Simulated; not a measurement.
# Co4CrGa2, PBE with spin-orbit coupling: a self-consistent calculation at fixed positions

Program: an electronic-structure code (development build), plane waves with its own PAW datasets. The cell is a crystal's, with a point defect. It was generated, and needn't be a real material.

## Input

Lengths are in Å, energies in eV and positions fractional. Keys for the starting density, mixing and convergence are left out.

```yaml
crystal:
  lattice:
    - [-6.044852, 2.665616, 3.074202]
    - [2.951517, 0.014643, 2.917741]
    - [3.040081, 2.774849, -0.073922]
  atoms:
    - { symbol: Co, position: [0.126346, 0.382159, 0.356999] }
    - { symbol: Co, position: [0.636455, 0.885513, 0.886066] }
    - { symbol: Co, position: [0.372759, 0.094013, 0.130281] }
    - { symbol: Co, position: [0.873682, 0.623496, 0.634111] }
    - { symbol: Cr, position: [0.994686, 0.029082, 0.95637] }
    - { symbol: Ga, position: [0.246258, 0.753748, 0.752172] }
    - { symbol: Ga, position: [0.741821, 0.229132, 0.25531] }
kpoints:
  mp_grid: { grid: [3, 5, 5], shift: [0.5, 0.0, 0.5] }
magnetization:
  noncollinear: true
  spin_orbit: true
scf:
  occupations: { method: fermi_dirac }
hamiltonian:
  pseudopotentials: { kind: paw_fr }
  xc: pbe
basis:
  ecutwfc: 420
```

## Result

- Free energy: -31448.2193 eV per cell, -4492.6028 eV per atom (its zero depends on the PAW datasets)
- Energy extrapolated to zero smearing: -31448.0418 eV per cell
- Valence electrons: 108
- k-points at the start of the run: 38
- Spin: spinor wavefunctions, with every site's spin moment under 0.01 μB

Electrons near each atom are the smooth valence density's integral over a sphere (radii in Å: Co 1.39, Cr 1.40, Ga 1.40). The spheres may overlap, only waves up to 11 Å⁻¹ are summed, and the values aren't ionic charges.

| Atom | Electrons |
|---|---|
| Co 1 | 16.77 |
| Co 2 | 16.57 |
| Co 3 | 16.51 |
| Co 4 | 16.84 |
| Cr 5 | 13.59 |
| Ga 6 | 12.39 |
| Ga 7 | 12.44 |

Long-wave Fourier components of the smooth valence density, as its integral over the cell times exp(-iG·r), in electrons:

| h k l | d, Å | Re | Im |
|---|---|---|---|
| 1 0 0 | 6.706 | 13.2 | 1.03 |
| 1 -1 -1 | 3.572 | 5.82 | -1.13 |
| 0 1 0 | 3.530 | 13.4 | -0.07 |
| 1 0 -1 | 3.429 | -6.33 | -3.67 |
| 0 0 1 | 3.396 | 11.5 | 1.28 |
| 2 0 0 | 3.353 | -11.9 | -0.63 |
| 0 1 1 | 3.321 | -6.71 | 0.38 |
| 1 -1 0 | 3.299 | -12.1 | 2.65 |
| 2 -1 -1 | 3.007 | -22.7 | 2.64 |
| 1 1 0 | 2.974 | -22.6 | -0.16 |
| 2 0 -1 | 2.797 | 9.81 | -2.19 |
| 1 0 1 | 2.743 | -22.1 | 4.18 |
| 1 1 1 | 2.605 | 5.89 | 1.62 |
| 2 -1 0 | 2.599 | 7.83 | 4.29 |

This state isn't known to be the ground state.
